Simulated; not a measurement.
# Na2Ge2Mn2, a composed functional: a self-consistent calculation at fixed positions

Program: an electronic-structure code (development build), plane waves with its own PAW datasets. The cell is a known structure type with other elements put in, at an estimated volume. It was generated, and needn't be a real material.

## Input

Lengths are in Å, energies in eV and positions fractional. Keys for the starting density, mixing and convergence are left out.

```yaml
crystal:
  lattice:
    - [-2.164412, 3.542744, 3.686157]
    - [4.328823, 0.0, 0.0]
    - [2.164412, 3.542744, -3.686157]
  atoms:
    - { symbol: Na, position: [0.5913, 0.5913, 0.4087] }
    - { symbol: Na, position: [0.2201, 0.7201, 0.7799] }
    - { symbol: Ge, position: [0.64643, 0.32323, 0.99997] }
    - { symbol: Ge, position: [3.0e-05, 0.32323, 0.35357] }
    - { symbol: Mn, position: [0.2028, 0.0, 0.2028] }
    - { symbol: Mn, position: [0.7972, 0.0, 0.7972] }
kpoints:
  mp_grid: { grid: [4, 5, 4], shift: [0.5, 0.0, 0.5] }
magnetization:
  spin_polarized: false
scf:
  occupations: { method: gaussian, width: 0.118 }
  lower_state_search: "off"
hamiltonian:
  pseudopotentials: { kind: paw }
  xc: { exchange: { rpw86: 0.26, pbe: 0.74 }, correlation: lda }
basis:
  ecutwfc: 420
```

## Result

- Free energy: -19538.6525 eV per cell, -3256.4421 eV per atom (its zero depends on the PAW datasets)
- Energy extrapolated to zero smearing: -19538.6055 eV per cell
- Valence electrons: 76
- k-points at the start of the run: 26
- Spin: not polarised

Electrons near each atom are the smooth valence density's integral over a sphere (radii in Å: Na 1.40, Ge 1.40, Mn 1.40). The spheres may overlap, only waves up to 11 Å⁻¹ are summed, and the values aren't ionic charges.

| Atom | Electrons |
|---|---|
| Na 1 | 8.39 |
| Na 2 | 8.38 |
| Ge 3 | 13.08 |
| Ge 4 | 13.08 |
| Mn 5 | 14.38 |
| Mn 6 | 14.38 |

Long-wave Fourier components of the smooth valence density, as its integral over the cell times exp(-iG·r), in electrons:

| h k l | d, Å | Re | Im |
|---|---|---|---|
| 0 0 1 | 5.109 | 7.28 | -6.16 |
| 1 0 0 | 5.109 | 7.28 | 6.16 |
| 0 1 0 | 3.733 | 6.42 | -8.46 |
| 1 -1 -1 | 3.733 | 6.42 | -8.46 |
| 0 1 1 | 3.694 | -2.73 | 0.00 |
| 1 -1 0 | 3.694 | -2.73 | 0.00 |
| 1 0 -1 | 3.686 | 6.51 | 7.97 |
| 1 0 1 | 3.543 | -17.7 | 0.00 |
| 1 -1 -2 | 2.609 | 18.8 | -9.68 |
| 2 -1 -1 | 2.609 | 18.8 | -9.68 |
| 0 1 -1 | 2.609 | 18.8 | -9.68 |
| 1 1 0 | 2.609 | 18.8 | -9.68 |
| 0 1 2 | 2.570 | -17.2 | -19.0 |
| 1 1 1 | 2.570 | -17.2 | 19.0 |

This state isn't known to be the ground state.
